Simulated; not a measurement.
# CaCoO2, PBE0: a self-consistent calculation at fixed positions

Program: an electronic-structure code (development build), plane waves with its own PAW datasets. The cell is a known structure type with other elements put in, then strained and with its atoms displaced. It was generated, and needn't be a real material.

## Input

Lengths are in Å, energies in eV and positions fractional. Keys for the starting density, mixing and convergence are left out.

```yaml
crystal:
  lattice:
    - [0.810773, -3.078891, -0.034235]
    - [0.738806, -1.493834, -2.560074]
    - [5.534182, 2.899047, 0.101553]
  atoms:
    - { symbol: Ca, position: [0.014298, 0.973706, 0.002256] }
    - { symbol: Co, position: [0.956189, 0.513862, 0.502388] }
    - { symbol: O, position: [0.247545, 0.885174, 0.336179] }
    - { symbol: O, position: [0.784857, 0.088245, 0.683895] }
kpoints:
  mp_grid: { grid: [4, 4, 2], shift: [0, 0, 0] }
magnetization:
  spin_polarized: false
scf:
  occupations: { method: fermi_dirac }
hamiltonian:
  pseudopotentials: { kind: paw }
  xc: pbe0
basis:
  ecutwfc: 420
```

## Result

The hybrid ran on the mesh above. Its free energy and density were then corrected to a 7×7×3 mesh, by adding the change that a PBE run showed between the two meshes.

- Free energy: -8074.9495 eV per cell, -2018.7374 eV per atom (its zero depends on the PAW datasets)
- Valence electrons: 39
- k-points at the start of the run: 20
- Spin: not polarised

Electrons near each atom are the smooth valence density's integral over a sphere (radii in Å: Ca 1.40, Co 1.39, O 0.95). The spheres may overlap, only waves up to 11 Å⁻¹ are summed, and the values aren't ionic charges.

| Atom | Electrons |
|---|---|
| Ca 1 | 9.17 |
| Co 2 | 16.85 |
| O 3 | 5.72 |
| O 4 | 5.73 |

Long-wave Fourier components of the smooth valence density, as its integral over the cell times exp(-iG·r), in electrons:

| h k l | d, Å | Re | Im |
|---|---|---|---|
| 0 0 1 | 6.049 | -12.4 | 0.45 |
| 0 0 2 | 3.025 | 12.8 | 0.12 |
| 1 1 0 | 2.711 | -0.64 | -1.93 |
| 1 0 -1 | 2.628 | 0.72 | -3.97 |
| 1 1 -1 | 2.611 | 19.0 | 2.88 |
| 1 0 0 | 2.588 | 16.9 | 2.57 |
| 0 1 0 | 2.547 | -0.03 | 2.35 |
| 0 1 1 | 2.451 | 17.0 | -0.38 |
| 1 1 1 | 2.356 | 8.03 | 2.75 |
| 1 0 -2 | 2.265 | 8.10 | 2.79 |
| 0 1 -1 | 2.256 | 8.47 | -0.93 |
| 1 0 1 | 2.191 | -12.1 | -2.04 |
| 1 1 -2 | 2.172 | -12.5 | -2.51 |
| 0 1 2 | 2.070 | -11.9 | 1.91 |

This state isn't known to be the ground state.
